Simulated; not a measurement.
# CoCl2, PBE: a self-consistent calculation at fixed positions

Program: an electronic-structure code (development build), plane waves with its own PAW datasets. The cell is strained, with displaced atoms. It was generated, and needn't be a real material.

## Input

Lengths are in Å, energies in eV and positions fractional. Keys for the starting density, mixing and convergence are left out.

```yaml
crystal:
  lattice:
    - [1.775062, 3.010521, -0.057664]
    - [-1.807156, 3.029051, -0.010957]
    - [-1.87303, 0.950907, 5.795049]
  atoms:
    - { symbol: Co, position: [0.017182, 0.04737, 0.945466], spin: 3, spin_axis: [1.0, 0.0, 0.0] }
    - { symbol: Cl, position: [0.257352, 0.559571, 0.732069] }
    - { symbol: Cl, position: [0.824484, 0.539357, 0.231691] }
kpoints:
  mp_grid: { grid: [6, 6, 3], shift: [0.0, 0.0, 0.5] }
magnetization:
  noncollinear: true
  spin_orbit: false
  spin_spiral: { q: [0.0, 0.0, 0.5] }
scf:
  occupations: { method: fermi_dirac }
hamiltonian:
  pseudopotentials: { kind: paw }
  xc: pbe
basis:
  ecutwfc: 420
```

## Result

- Free energy: -7286.6087 eV per cell, -2428.8696 eV per atom (its zero depends on the PAW datasets)
- Energy extrapolated to zero smearing: -7286.5794 eV per cell
- Valence electrons: 31
- k-points at the start of the run: 56
- Spin: spinor wavefunctions

Electrons near each atom are the smooth valence density's integral over a sphere (radii in Å: Co 1.39, Cl 1.28). The spheres may overlap, only waves up to 11 Å⁻¹ are summed, and the values aren't ionic charges. The spin moments are the program's own, under a smooth weight round each atom that overlaps its neighbours', so an atom can show some of a neighbour's spin and they needn't add up to the total. Each is in the spiral's frame at its atom.

| Atom | Electrons | Spin moment (x, y, z), μB |
|---|---|---|
| Co 1 | 16.10 | 2.42, 0.00, 0.00 |
| Cl 2 | 6.27 | 0.16, 0.13, 0.00 |
| Cl 3 | 6.16 | 0.11, -0.14, 0.00 |

Long-wave Fourier components of the smooth valence density, as its integral over the cell times exp(-iG·r), in electrons:

| h k l | d, Å | Re | Im |
|---|---|---|---|
| 0 0 1 | 5.780 | 14.4 | 5.07 |
| 0 1 1 | 3.053 | 12.0 | 0.66 |
| 1 0 0 | 3.001 | 13.7 | -1.70 |
| 1 1 0 | 2.986 | 10.5 | -4.33 |
| 1 0 -1 | 2.922 | 4.93 | -2.98 |
| 0 1 0 | 2.905 | 5.37 | -1.55 |
| 0 0 2 | 2.890 | 3.03 | 6.30 |
| 1 1 1 | 2.831 | 6.37 | 2.05 |
| 0 1 2 | 2.532 | 15.7 | 3.88 |
| 1 1 -1 | 2.505 | 12.2 | -10.9 |
| 1 0 1 | 2.464 | 15.6 | 1.93 |
| 1 0 -2 | 2.337 | 6.67 | -7.23 |
| 0 1 -1 | 2.296 | 8.73 | -6.45 |
| 1 1 2 | 2.252 | 10.6 | 2.77 |

This state isn't known to be the ground state.
